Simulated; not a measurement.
# Sb4O8, a composed functional: a self-consistent calculation at fixed positions

Program: an electronic-structure code (development build), plane waves with its own PAW datasets. The cell is a slab in vacuum. It was generated, and needn't be a real material.

## Input

Lengths are in Å, energies in eV and positions fractional. Keys for the starting density, mixing and convergence are left out.

```yaml
crystal:
  lattice:
    - [4.867266, 0.0, 0.0]
    - [-2.297136, -6.946018, 0.0]
    - [0.0, 0.0, 20.47877041]
  atoms:
    - { symbol: Sb, position: [0.162083, 0.755712, 0.53734423] }
    - { symbol: Sb, position: [0.515969, 0.567334, 0.41506398] }
    - { symbol: Sb, position: [0.477105, 0.358386, 0.56994391] }
    - { symbol: Sb, position: [0.830241, 0.184532, 0.46473285] }
    - { symbol: O, position: [0.073695, 0.948231, 0.56502511] }
    - { symbol: O, position: [0.42386, 0.795555, 0.58493602] }
    - { symbol: O, position: [0.223455, 0.544681, 0.4704512] }
    - { symbol: O, position: [0.872126, 0.765248, 0.45427759] }
    - { symbol: O, position: [0.374695, 0.924739, 0.45782573] }
    - { symbol: O, position: [0.590577, 0.345941, 0.47192008] }
    - { symbol: O, position: [0.860924, 0.56157, 0.57667715] }
    - { symbol: O, position: [0.665618, 0.160187, 0.57489835] }
kpoints:
  mp_grid: { grid: [4, 3, 1], shift: [0.5, 0.5, 0.0] }
magnetization:
  spin_polarized: false
scf:
  occupations: { method: fermi_dirac }
  lower_state_search: "off"
hamiltonian:
  pseudopotentials: { kind: paw }
  xc: { exchange: r2scan, correlation: pbe }
efield:
  axis: 3
  dipole_correction: true
basis:
  ecutwfc: 500
```

## Result

- Free energy: -30526.1137 eV per cell, -2543.8428 eV per atom (its zero depends on the PAW datasets)
- Energy extrapolated to zero smearing: -30525.9600 eV per cell
- Valence electrons: 108
- k-points at the start of the run: 6
- Spin: not polarised

Electrons near each atom are the smooth valence density's integral over a sphere (radii in Å: Sb 1.40, O 0.95). The spheres may overlap, only waves up to 11 Å⁻¹ are summed, and the values aren't ionic charges.

| Atom | Electrons |
|---|---|
| Sb 1 | 15.54 |
| Sb 2 | 13.53 |
| Sb 3 | 13.23 |
| Sb 4 | 12.90 |
| O 5 | 5.74 |
| O 6 | 5.98 |
| O 7 | 5.86 |
| O 8 | 5.60 |
| O 9 | 5.51 |
| O 10 | 5.88 |
| O 11 | 5.82 |
| O 12 | 5.58 |

Long-wave Fourier components of the smooth valence density, as its integral over the cell times exp(-iG·r), in electrons:

| h k l | d, Å | Re | Im |
|---|---|---|---|
| 0 0 1 | 20.479 | -99.3 | 4.56 |
| 0 0 2 | 10.239 | 75.7 | -7.66 |
| 0 1 0 | 6.946 | -12.5 | 6.49 |
| 0 0 3 | 6.826 | -43.9 | 8.13 |
| 0 1 1 | 6.578 | 11.4 | -2.04 |
| 0 1 -1 | 6.578 | 9.81 | -9.22 |
| 0 1 2 | 5.748 | -6.32 | -2.33 |
| 0 1 -2 | 5.748 | -4.76 | 9.08 |
| 0 0 4 | 5.120 | 12.0 | -5.39 |
| 0 1 3 | 4.869 | -1.04 | 5.04 |
| 0 1 -3 | 4.869 | -0.20 | -6.17 |
| 1 0 0 | 4.621 | -14.0 | 1.27 |
| 1 -1 0 | 4.565 | -7.07 | -11.6 |
| 1 0 1 | 4.508 | 14.7 | 0.78 |

This state isn't known to be the ground state.
